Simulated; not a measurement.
# ReS6TaSr2, a composed functional: a self-consistent calculation at fixed positions

Program: an electronic-structure code (development build), plane waves with its own PAW datasets. The cell is a known structure type with other elements put in, at an estimated volume. It was generated, and needn't be a real material.

## Input

Lengths are in Å, energies in eV and positions fractional. Keys for the starting density, mixing and convergence are left out.

```yaml
crystal:
  lattice:
    - [0.0, 6.54765257, 0.0]
    - [6.54765257, 0.0, 0.0]
    - [3.27382628, 3.27382628, -4.65627384]
  atoms:
    - { symbol: Re, position: [0.0, 0.0, 0.0] }
    - { symbol: S, position: [0.2466, 0.2466, 0.0] }
    - { symbol: S, position: [0.2466, 0.7534, 0.0] }
    - { symbol: S, position: [0.7534, 0.7534, 0.0] }
    - { symbol: S, position: [0.7534, 0.2466, 0.0] }
    - { symbol: Ta, position: [0.5, 0.5, 0.0] }
    - { symbol: S, position: [0.2471, 0.2471, 0.5058] }
    - { symbol: S, position: [0.7529, 0.7529, 0.4942] }
    - { symbol: Sr, position: [0.75, 0.25, 0.5] }
    - { symbol: Sr, position: [0.25, 0.75, 0.5] }
kpoints:
  mp_grid: { grid: [4, 4, 4], shift: [0.0, 0.0, 0.5] }
magnetization:
  spin_polarized: false
scf:
  occupations: { method: methfessel_paxton, width: 0.0856 }
  lower_state_search: "off"
hamiltonian:
  pseudopotentials: { kind: paw }
  xc: { exchange: { slater: 0.5, pbe: 0.5 }, correlation: lda }
basis:
  ecutwfc: 420
```

## Result

- Free energy: -33037.9199 eV per cell, -3303.7920 eV per atom (its zero depends on the PAW datasets)
- Energy extrapolated to zero smearing: -33037.9197 eV per cell
- Valence electrons: 84
- k-points at the start of the run: 11
- Spin: not polarised

Electrons near each atom are the smooth valence density's integral over a sphere (radii in Å: Re 1.40, S 1.32, Ta 1.40, Sr 1.40). The spheres may overlap, only waves up to 11 Å⁻¹ are summed, and the values aren't ionic charges.

| Atom | Electrons |
|---|---|
| Re 1 | 14.21 |
| S 2 | 5.66 |
| S 3 | 5.66 |
| S 4 | 5.66 |
| S 5 | 5.66 |
| Ta 6 | 11.58 |
| S 7 | 5.65 |
| S 8 | 5.65 |
| Sr 9 | 7.97 |
| Sr 10 | 7.97 |

Long-wave Fourier components of the smooth valence density, as its integral over the cell times exp(-iG·r), in electrons:

| h k l | d, Å | Re | Im |
|---|---|---|---|
| 0 1 0 | 5.356 | 2.55 | 0.00 |
| 1 0 0 | 5.356 | 2.55 | 0.00 |
| 0 1 1 | 5.356 | 2.55 | 0.00 |
| 1 0 1 | 5.356 | 2.55 | 0.00 |
| 0 0 1 | 4.656 | 15.9 | 0.00 |
| 1 1 1 | 4.630 | 15.9 | 0.00 |
| 1 -1 0 | 4.630 | 15.9 | 0.00 |
| 1 1 0 | 3.283 | 20.1 | 0.00 |
| 1 -1 1 | 3.283 | 20.1 | 0.00 |
| 1 -1 -1 | 3.283 | 20.1 | 0.00 |
| 1 1 2 | 3.283 | 20.1 | 0.00 |
| 0 2 1 | 3.274 | 20.0 | 0.00 |
| 2 0 1 | 3.274 | 20.0 | 0.00 |
| 0 1 2 | 2.805 | 1.62 | 0.00 |

This state isn't known to be the ground state.
